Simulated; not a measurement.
# Cu2K2Se2, HSE06: a self-consistent calculation at fixed positions

Program: an electronic-structure code (development build), plane waves with its own PAW datasets. The cell is a known structure type with other elements put in, then strained and with its atoms displaced. It was generated, and needn't be a real material.

## Input

Lengths are in Å, energies in eV and positions fractional. Keys for the starting density, mixing and convergence are left out.

```yaml
crystal:
  lattice:
    - [2.176413, 3.785752, 0.024637]
    - [-2.263056, 3.835775, 0.017555]
    - [0.015799, 0.054345, 9.981642]
  atoms:
    - { symbol: Cu, position: [0.342502, 0.307356, 0.736536], spin: 1.0 }
    - { symbol: Cu, position: [0.701686, 0.639325, 0.247233], spin: 1.0 }
    - { symbol: K, position: [0.986603, 0.010674, 0.000822] }
    - { symbol: K, position: [0.981036, 0.999475, 0.499751] }
    - { symbol: Se, position: [0.347187, 0.316075, 0.253061] }
    - { symbol: Se, position: [0.663402, 0.681864, 0.759226] }
kpoints:
  mp_grid: { grid: [3, 3, 1], shift: [0, 0, 0] }
magnetization:
  spin_polarized: true
scf:
  occupations: { method: fermi_dirac, width: 0.0206 }
hamiltonian:
  pseudopotentials: { kind: paw }
  xc: hse06
basis:
  ecutwfc: 420
```

## Result

The hybrid ran on the mesh above. Its free energy and density were then corrected to a 5×5×2 mesh, by adding the change that a PBE run showed between the two meshes.

- Free energy: -27271.2759 eV per cell, -4545.2126 eV per atom (its zero depends on the PAW datasets)
- Valence electrons: 88
- k-points at the start of the run: 5
- Spin: collinear, with every site's spin moment under 0.01 μB

Electrons near each atom are the smooth valence density's integral over a sphere (radii in Å: Cu 1.40, K 1.40, Se 1.40). The spheres may overlap, only waves up to 11 Å⁻¹ are summed, and the values aren't ionic charges.

| Atom | Electrons |
|---|---|
| Cu 1 | 18.34 |
| Cu 2 | 18.34 |
| K 3 | 7.80 |
| K 4 | 7.79 |
| Se 5 | 15.04 |
| Se 6 | 15.04 |

Long-wave Fourier components of the smooth valence density, as the integral over the cell of the density times exp(-iG·r), in electrons:

| h k l | d, Å | Re | Im |
|---|---|---|---|
| 0 0 1 | 9.981 | -0.64 | -0.14 |
| 0 0 2 | 4.991 | -47.8 | -1.39 |
| 0 1 0 | 3.874 | -14.0 | -3.15 |
| 1 1 0 | 3.810 | -19.5 | 0.69 |
| 1 0 0 | 3.798 | -15.2 | 3.57 |
| 0 1 1 | 3.615 | 4.54 | 6.29 |
| 0 1 -1 | 3.608 | -4.39 | -2.48 |
| 1 1 1 | 3.572 | -5.00 | -3.97 |
| 1 0 1 | 3.560 | 8.13 | -1.29 |
| 1 1 -1 | 3.546 | 5.82 | -1.40 |
| 1 0 -1 | 3.540 | -7.27 | 5.19 |
| 0 0 3 | 3.327 | 1.72 | 0.51 |
| 0 1 2 | 3.064 | 31.2 | 2.54 |
| 0 1 -2 | 3.056 | 36.5 | 1.62 |

This state isn't known to be the ground state.
